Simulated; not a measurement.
# SiH4, r2SCAN: a self-consistent calculation at fixed positions

Program: an electronic-structure code (development build), plane waves with its own PAW datasets. The system is an isolated atom, molecule or cluster in a periodic box.

## Input

Lengths are in Å, energies in eV and positions fractional. Keys for the starting density, mixing and convergence are left out.

```yaml
crystal:
  lattice:
    - [10.798267, 0.0, 0.0]
    - [0.0, 10.751382, 0.0]
    - [0.0, 0.0, 10.650209]
  atoms:
    - { symbol: Si, position: [0.497657349, 0.47274478, 0.495222008] }
    - { symbol: H, position: [0.394024183, 0.439617157, 0.399501844] }
    - { symbol: H, position: [0.605975817, 0.483623018, 0.446953566] }
    - { symbol: H, position: [0.452069295, 0.60425756, 0.545696052] }
    - { symbol: H, position: [0.489912402, 0.39574244, 0.600498156] }
kpoints:
  mp_grid: { grid: [1, 1, 1], shift: [0.0, 0.0, 0.0] }
magnetization:
  spin_polarized: false
scf:
  occupations: { method: gaussian, width: 0.0734 }
  lower_state_search: "off"
hamiltonian:
  pseudopotentials: { kind: paw }
  xc: r2scan
basis:
  ecutwfc: 500
```

## Result

- Free energy: -702.0530 eV per cell, -140.4106 eV per atom (its zero depends on the PAW datasets)
- Energy extrapolated to zero smearing: -702.0530 eV per cell
- Valence electrons: 8
- k-points at the start of the run: 1
- Spin: not polarised

Electrons near each atom are the smooth valence density's integral over a sphere (radii in Å: Si 1.40, H 0.66). The spheres may overlap, only waves up to 11 Å⁻¹ are summed, and the values aren't ionic charges.

| Atom | Electrons |
|---|---|
| Si 1 | 4.15 |
| H 2 | 0.69 |
| H 3 | 0.86 |
| H 4 | 0.67 |
| H 5 | 0.78 |

Long-wave Fourier components of the smooth valence density, as its integral over the cell times exp(-iG·r), in electrons:

| h k l | d, Å | Re | Im |
|---|---|---|---|
| 1 0 0 | 10.798 | -7.04 | -0.46 |
| 0 1 0 | 10.751 | -6.96 | -1.04 |
| 0 0 1 | 10.650 | -7.01 | -0.14 |
| 1 1 0 | 7.619 | 6.06 | 1.22 |
| 1 -1 0 | 7.619 | 6.13 | -0.58 |
| 1 0 1 | 7.583 | 6.13 | 0.27 |
| 1 0 -1 | 7.583 | 6.22 | 0.38 |
| 0 1 1 | 7.566 | 6.03 | 1.07 |
| 0 1 -1 | 7.566 | 6.19 | 0.53 |
| 1 1 1 | 6.197 | -5.30 | -0.84 |
| 1 1 -1 | 6.197 | -5.43 | -0.96 |
| 1 -1 1 | 6.197 | -5.34 | 0.26 |
| 1 -1 -1 | 6.197 | -5.37 | 0.71 |
| 2 0 0 | 5.399 | 4.72 | 0.77 |

This state isn't known to be the ground state.
